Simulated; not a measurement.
# EuO6SbCs2, PBE +U: a self-consistent calculation at fixed positions

Program: an electronic-structure code (development build), plane waves with its own PAW datasets. The cell is a known structure type with other elements put in, at an estimated volume. It was generated, and needn't be a real material.

## Input

Lengths are in Å, energies in eV and positions fractional. Keys for the starting density, mixing and convergence are left out.

```yaml
crystal:
  lattice:
    - [0.0, 4.45861227, 4.45861227]
    - [4.45861227, 0.0, 4.45861227]
    - [4.45861227, 4.45861227, 0.0]
  atoms:
    - { symbol: Eu, position: [0.5, 0.5, 0.5] }
    - { symbol: O, position: [0.765, 0.235, 0.235] }
    - { symbol: O, position: [0.235, 0.765, 0.235] }
    - { symbol: O, position: [0.235, 0.765, 0.765] }
    - { symbol: O, position: [0.765, 0.235, 0.765] }
    - { symbol: O, position: [0.235, 0.235, 0.765] }
    - { symbol: O, position: [0.765, 0.765, 0.235] }
    - { symbol: Sb, position: [0.0, 0.0, 0.0] }
    - { symbol: Cs, position: [0.25, 0.25, 0.25] }
    - { symbol: Cs, position: [0.75, 0.75, 0.75] }
kpoints:
  mp_grid: { grid: [4, 4, 4], shift: [0.0, 0.0, 0.0] }
magnetization:
  spin_polarized: true
scf:
  occupations: { method: fermi_dirac }
hamiltonian:
  pseudopotentials: { kind: paw }
  xc: pbe
  hubbard: { projectors: atomic, sites: [{ species: Eu, l: f, u_eff: 3.28 }] }
basis:
  ecutwfc: 420
```

## Result

- Free energy: -29996.9200 eV per cell, -2999.6920 eV per atom (its zero depends on the PAW datasets)
- Energy extrapolated to zero smearing: -29996.8067 eV per cell
- Valence electrons: 86
- k-points at the start of the run: 36 (the crystal's symmetry wasn't imposed)
- Spin: collinear
- Total spin moment of the cell: about 4.0 μB

Electrons near each atom are the smooth valence density's integral over a sphere (radii in Å: Eu 1.40, O 0.95, Sb 1.40, Cs 1.40). The spheres may overlap, only waves up to 11 Å⁻¹ are summed, and the values aren't ionic charges. The spin moments are the program's own, from other spheres that don't overlap.

| Atom | Electrons | Spin moment, μB |
|---|---|---|
| Eu 1 | 14.65 | 5.99 |
| O 2 | 5.55 | -0.33 |
| O 3 | 5.55 | -0.33 |
| O 4 | 5.55 | -0.33 |
| O 5 | 5.55 | -0.33 |
| O 6 | 5.55 | -0.33 |
| O 7 | 5.55 | -0.33 |
| Sb 8 | 13.30 | 0.01 |
| Cs 9 | 6.73 | -0.01 |
| Cs 10 | 6.73 | -0.01 |

Eigenvalues of the Hubbard occupation matrices (spin up; spin down):

- Eu 1 4f: 0.20 0.99 0.99 1.00 1.00 1.00 1.00; 0.00 0.01 0.01 0.01 0.02 0.02 0.02

Long-wave Fourier components of the smooth valence density, as its integral over the cell times exp(-iG·r), in electrons:

| h k l | d, Å | Re | Im |
|---|---|---|---|
| 0 0 1 | 5.148 | 1.65 | 0.00 |
| 0 1 0 | 5.148 | 1.65 | 0.00 |
| 1 0 0 | 5.148 | 1.65 | 0.00 |
| 1 1 1 | 5.148 | 1.65 | 0.00 |
| 0 1 1 | 4.459 | 23.8 | 0.00 |
| 1 0 1 | 4.459 | 23.8 | 0.00 |
| 1 1 0 | 4.459 | 23.8 | 0.00 |
| 0 1 -1 | 3.153 | 16.6 | 0.00 |
| 1 0 -1 | 3.153 | 16.6 | 0.00 |
| 1 1 2 | 3.153 | 16.6 | 0.00 |
| 1 -1 0 | 3.153 | 16.6 | 0.00 |
| 1 2 1 | 3.153 | 16.6 | 0.00 |
| 2 1 1 | 3.153 | 16.6 | 0.00 |
| 0 1 2 | 2.689 | -1.42 | 0.00 |

This state isn't known to be the ground state.
